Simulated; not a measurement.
# Cu4CdYb, PBE: a self-consistent calculation at fixed positions

Program: an electronic-structure code (development build), plane waves with its own PAW datasets. The cell is a known structure type with other elements put in, then strained and with its atoms displaced. It was generated, and needn't be a real material.

## Input

Lengths are in Å, energies in eV and positions fractional. Keys for the starting density, mixing and convergence are left out.

```yaml
crystal:
  lattice:
    - [-0.046837, 3.655766, 3.609913]
    - [3.585816, 0.014606, 3.54847]
    - [3.635448, 3.643955, -0.035026]
  atoms:
    - { symbol: Cu, position: [0.335091, 0.420848, 0.379913] }
    - { symbol: Cu, position: [0.816184, 0.371846, 0.376006] }
    - { symbol: Cu, position: [0.403566, 0.340633, 0.863517] }
    - { symbol: Cu, position: [0.35385, 0.908059, 0.394402] }
    - { symbol: Cd, position: [0.987185, 0.026063, 0.997568] }
    - { symbol: Yb, position: [0.725403, 0.795334, 0.746791] }
kpoints:
  mp_grid: { grid: [4, 4, 4], shift: [0.5, 0.5, 0.0] }
magnetization:
  spin_polarized: false
scf:
  occupations: { method: fermi_dirac }
  lower_state_search: "off"
hamiltonian:
  pseudopotentials: { kind: paw }
  xc: pbe
basis:
  ecutwfc: 420
```

## Result

- Free energy: -48550.8441 eV per cell, -8091.8074 eV per atom (its zero depends on the PAW datasets)
- Energy extrapolated to zero smearing: -48550.7649 eV per cell
- Valence electrons: 120
- k-points at the start of the run: 32
- Spin: not polarised

Electrons near each atom are the smooth valence density's integral over a sphere (radii in Å: Cu 1.40, Cd 1.40, Yb 1.40). The spheres may overlap, only waves up to 11 Å⁻¹ are summed, and the values aren't ionic charges.

| Atom | Electrons |
|---|---|
| Cu 1 | 18.63 |
| Cu 2 | 18.65 |
| Cu 3 | 18.65 |
| Cu 4 | 18.62 |
| Cd 5 | 18.82 |
| Yb 6 | 22.18 |

Long-wave Fourier components of the smooth valence density, as its integral over the cell times exp(-iG·r), in electrons:

| h k l | d, Å | Re | Im |
|---|---|---|---|
| 1 0 0 | 4.231 | -12.2 | -1.14 |
| 0 0 1 | 4.213 | -10.2 | -0.94 |
| 1 1 1 | 4.159 | -12.3 | -2.25 |
| 0 1 0 | 4.136 | 0.36 | -8.66 |
| 1 0 1 | 3.643 | -2.59 | -0.99 |
| 0 1 1 | 3.633 | 1.49 | 3.25 |
| 1 1 0 | 3.596 | 1.84 | 2.32 |
| 1 0 -1 | 2.590 | 27.2 | 8.35 |
| 1 1 2 | 2.574 | 25.4 | -2.32 |
| 1 -1 0 | 2.571 | 23.6 | 1.79 |
| 2 1 1 | 2.568 | 30.6 | -12.6 |
| 0 1 -1 | 2.550 | 25.5 | -10.4 |
| 1 2 1 | 2.522 | 25.1 | 11.0 |
| 1 -1 -1 | 2.207 | 29.9 | -27.5 |

This state isn't known to be the ground state.
